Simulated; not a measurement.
# Pt2Cl8, a composed functional: a self-consistent calculation at fixed positions

Program: an electronic-structure code (development build), plane waves with its own PAW datasets. The cell is a known structure type with other elements put in, at an estimated volume. It was generated, and needn't be a real material.

## Input

Lengths are in Å, energies in eV and positions fractional. Keys for the starting density, mixing and convergence are left out.

```yaml
crystal:
  lattice:
    - [0.0, 5.860403, 3.605625]
    - [0.0, -5.860403, 3.605625]
    - [6.053562, 0.0, -3.605625]
  atoms:
    - { symbol: Pt, position: [0.0, 0.0, 0.0] }
    - { symbol: Pt, position: [0.75, 0.25, 0.5] }
    - { symbol: Cl, position: [0.2787, 0.0055, 0.3182] }
    - { symbol: Cl, position: [0.6873, 0.9605, 0.6818] }
    - { symbol: Cl, position: [0.7105, 0.9373, 0.1818] }
    - { symbol: Cl, position: [0.7555, 0.5287, 0.8182] }
    - { symbol: Cl, position: [0.7701, 0.4919, 0.326] }
    - { symbol: Cl, position: [0.1659, 0.4441, 0.674] }
    - { symbol: Cl, position: [0.1941, 0.4159, 0.174] }
    - { symbol: Cl, position: [0.2419, 0.0201, 0.826] }
kpoints:
  mp_grid: { grid: [4, 4, 3], shift: [0.0, 0.0, 0.5] }
magnetization:
  spin_polarized: false
scf:
  occupations: { method: fermi_dirac }
  lower_state_search: "off"
hamiltonian:
  pseudopotentials: { kind: paw }
  xc: { exchange: { b88: 0.41, rpw86: 0.59 }, correlation: pbe }
basis:
  ecutwfc: 420
```

## Result

- Free energy: -33895.7562 eV per cell, -3389.5756 eV per atom (its zero depends on the PAW datasets)
- Energy extrapolated to zero smearing: -33895.6813 eV per cell
- Valence electrons: 92
- k-points at the start of the run: 17
- Spin: not polarised

Electrons near each atom are the smooth valence density's integral over a sphere (radii in Å: Pt 1.40, Cl 1.28). The spheres may overlap, only waves up to 11 Å⁻¹ are summed, and the values aren't ionic charges.

| Atom | Electrons |
|---|---|
| Pt 1 | 16.77 |
| Pt 2 | 16.77 |
| Cl 3 | 6.10 |
| Cl 4 | 6.10 |
| Cl 5 | 6.10 |
| Cl 6 | 6.10 |
| Cl 7 | 6.15 |
| Cl 8 | 6.15 |
| Cl 9 | 6.15 |
| Cl 10 | 6.15 |

Long-wave Fourier components of the smooth valence density, as its integral over the cell times exp(-iG·r), in electrons:

| h k l | d, Å | Re | Im |
|---|---|---|---|
| 0 1 0 | 5.477 | 15.4 | -16.6 |
| 0 1 -1 | 5.477 | 16.6 | 15.4 |
| 1 0 0 | 5.477 | 16.6 | 15.4 |
| 1 0 -1 | 5.477 | 15.4 | -16.6 |
| 1 -1 1 | 4.211 | 29.4 | 0.00 |
| 1 -1 -1 | 4.211 | 29.4 | 0.00 |
| 0 1 1 | 3.373 | 11.6 | 11.6 |
| 0 1 -2 | 3.373 | 11.6 | -11.6 |
| 1 0 1 | 3.373 | 11.6 | -11.6 |
| 1 0 -2 | 3.373 | 11.6 | 11.6 |
| 2 -1 0 | 3.305 | 11.2 | -11.1 |
| 1 -2 0 | 3.305 | 11.1 | -11.2 |
| 1 -2 1 | 3.305 | 11.2 | 11.1 |
| 2 -1 -1 | 3.305 | 11.1 | 11.2 |

This state isn't known to be the ground state.
